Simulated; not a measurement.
# Ir2O4, r2SCAN: a self-consistent calculation at fixed positions

Program: an electronic-structure code (development build), plane waves with its own PAW datasets. The cell is a slab in vacuum. It was generated, and needn't be a real material.

## Input

Lengths are in Å, energies in eV and positions fractional. Keys for the starting density, mixing and convergence are left out.

```yaml
crystal:
  lattice:
    - [5.388578, 0.0, 0.0]
    - [-1.87431, 5.334317, 0.0]
    - [0.0, 0.0, 18.7064267]
  atoms:
    - { symbol: Ir, position: [0.902388, 0.006404, 0.45438929] }
    - { symbol: Ir, position: [0.326494, 0.657378, 0.51872842] }
    - { symbol: O, position: [0.114951, 0.923213, 0.54561071] }
    - { symbol: O, position: [0.614783, 0.958694, 0.53295949] }
    - { symbol: O, position: [0.599139, 0.479382, 0.50148421] }
    - { symbol: O, position: [0.018941, 0.364577, 0.5196293] }
kpoints:
  mp_grid: { grid: [4, 4, 1], shift: [0.5, 0.0, 0.0] }
magnetization:
  spin_polarized: false
scf:
  occupations: { method: fermi_dirac, width: 0.0117 }
  lower_state_search: "off"
hamiltonian:
  pseudopotentials: { kind: paw }
  xc: r2scan
efield:
  axis: 3
  dipole_correction: true
  amplitude: 0.183
basis:
  ecutwfc: 500
```

## Result

- Free energy: -26154.8654 eV per cell, -4359.1442 eV per atom (its zero depends on the PAW datasets)
- Energy extrapolated to zero smearing: -26154.8642 eV per cell
- Valence electrons: 58
- k-points at the start of the run: 8
- Spin: not polarised

Electrons near each atom are the smooth valence density's integral over a sphere (radii in Å: Ir 1.40, O 0.95). The spheres may overlap, only waves up to 11 Å⁻¹ are summed, and the values aren't ionic charges.

| Atom | Electrons |
|---|---|
| Ir 1 | 15.42 |
| Ir 2 | 15.91 |
| O 3 | 5.34 |
| O 4 | 5.52 |
| O 5 | 5.33 |
| O 6 | 5.47 |

Long-wave Fourier components of the smooth valence density, as its integral over the cell times exp(-iG·r), in electrons:

| h k l | d, Å | Re | Im |
|---|---|---|---|
| 0 0 1 | 18.706 | -56.0 | 1.04 |
| 0 0 2 | 9.353 | 50.5 | -2.23 |
| 0 0 3 | 6.236 | -42.4 | 3.65 |
| 0 1 0 | 5.334 | 7.26 | 10.1 |
| 0 1 1 | 5.130 | -8.31 | -12.5 |
| 0 1 -1 | 5.130 | -4.49 | -7.08 |
| 1 0 0 | 5.084 | 5.80 | -1.64 |
| 1 0 1 | 4.906 | -1.35 | -1.10 |
| 1 0 -1 | 4.906 | -9.06 | 4.64 |
| 0 0 4 | 4.677 | 33.0 | -5.20 |
| 0 1 2 | 4.634 | 7.60 | 13.9 |
| 0 1 -2 | 4.634 | 0.38 | 3.89 |
| 1 -1 0 | 4.500 | 3.90 | 19.2 |
| 1 0 2 | 4.467 | -3.62 | 3.21 |

This state isn't known to be the ground state.
